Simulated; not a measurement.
# Al4Pr2, PBE +U: a self-consistent calculation at fixed positions

Program: an electronic-structure code (development build), plane waves with its own PAW datasets. The cell is a known structure type with other elements put in, at an estimated volume. It was generated, and needn't be a real material.

## Input

Lengths are in Å, energies in eV and positions fractional. Keys for the starting density, mixing and convergence are left out.

```yaml
crystal:
  lattice:
    - [4.43718564, 0.0, 0.0]
    - [-2.21859333, 3.84271652, 0.0]
    - [0.0, 0.0, 8.41730456]
  atoms:
    - { symbol: Al, position: [0.3333, 0.6667, 0.25] }
    - { symbol: Al, position: [0.3333, 0.6667, 0.75] }
    - { symbol: Al, position: [0.6666, 0.3333, 0.25] }
    - { symbol: Al, position: [0.6666, 0.3333, 0.75] }
    - { symbol: Pr, position: [0.0, 0.0, 0.0], spin: 2.0 }
    - { symbol: Pr, position: [0.0, 0.0, 0.5], spin: 2.0 }
kpoints:
  mp_grid: { grid: [5, 5, 2], shift: [0.0, 0.0, 0.0] }
magnetization:
  spin_polarized: true
scf:
  occupations: { method: gaussian, width: 0.1754 }
hamiltonian:
  pseudopotentials: { kind: paw }
  xc: pbe
  hubbard:
    projectors: all-electron-ortho-atomic
    sites: [{ species: Pr, l: f, u_eff: 3.46 }]
basis:
  ecutwfc: 420
```

## Result

- Free energy: -16020.6589 eV per cell, -2670.1098 eV per atom (its zero depends on the PAW datasets)
- Energy extrapolated to zero smearing: -16020.6293 eV per cell
- Valence electrons: 38
- k-points at the start of the run: 26 (the crystal's symmetry wasn't imposed)
- Spin: collinear
- Total spin moment of the cell: about 4.4 μB

Electrons near each atom are the smooth valence density's integral over a sphere (radii in Å: Al 1.40, Pr 1.40). The spheres may overlap, only waves up to 11 Å⁻¹ are summed, and the values aren't ionic charges. The spin moments are the program's own, from other spheres that don't overlap.

| Atom | Electrons | Spin moment, μB |
|---|---|---|
| Al 1 | 2.17 | 0.00 |
| Al 2 | 2.16 | 0.00 |
| Al 3 | 2.16 | 0.00 |
| Al 4 | 2.17 | 0.00 |
| Pr 5 | 10.35 | 2.06 |
| Pr 6 | 10.35 | 2.06 |

Long-wave Fourier components of the smooth valence density, as its integral over the cell times exp(-iG·r), in electrons:

| h k l | d, Å | Re | Im |
|---|---|---|---|
| 0 0 2 | 4.209 | 10.9 | 0.00 |
| 0 1 0 | 3.843 | 12.6 | 0.00 |
| 1 -1 0 | 3.843 | 12.6 | 0.00 |
| 1 0 0 | 3.843 | 12.6 | 0.00 |
| 0 1 2 | 2.838 | 10.9 | 0.00 |
| 0 1 -2 | 2.838 | 10.9 | 0.00 |
| 1 -1 2 | 2.838 | 10.9 | 0.00 |
| 1 -1 -2 | 2.838 | 10.9 | 0.00 |
| 1 0 2 | 2.838 | 10.9 | 0.00 |
| 1 0 -2 | 2.838 | 10.9 | 0.00 |
| 1 -1 3 | 2.266 | -0.03 | 0.00 |
| 1 -1 -3 | 2.266 | 0.03 | 0.00 |
| 1 -2 0 | 2.219 | 6.12 | 0.00 |
| 1 1 0 | 2.219 | 6.12 | 0.00 |

This state isn't known to be the ground state. An open f shell has many self-consistent states, and a run often ends in a higher one.
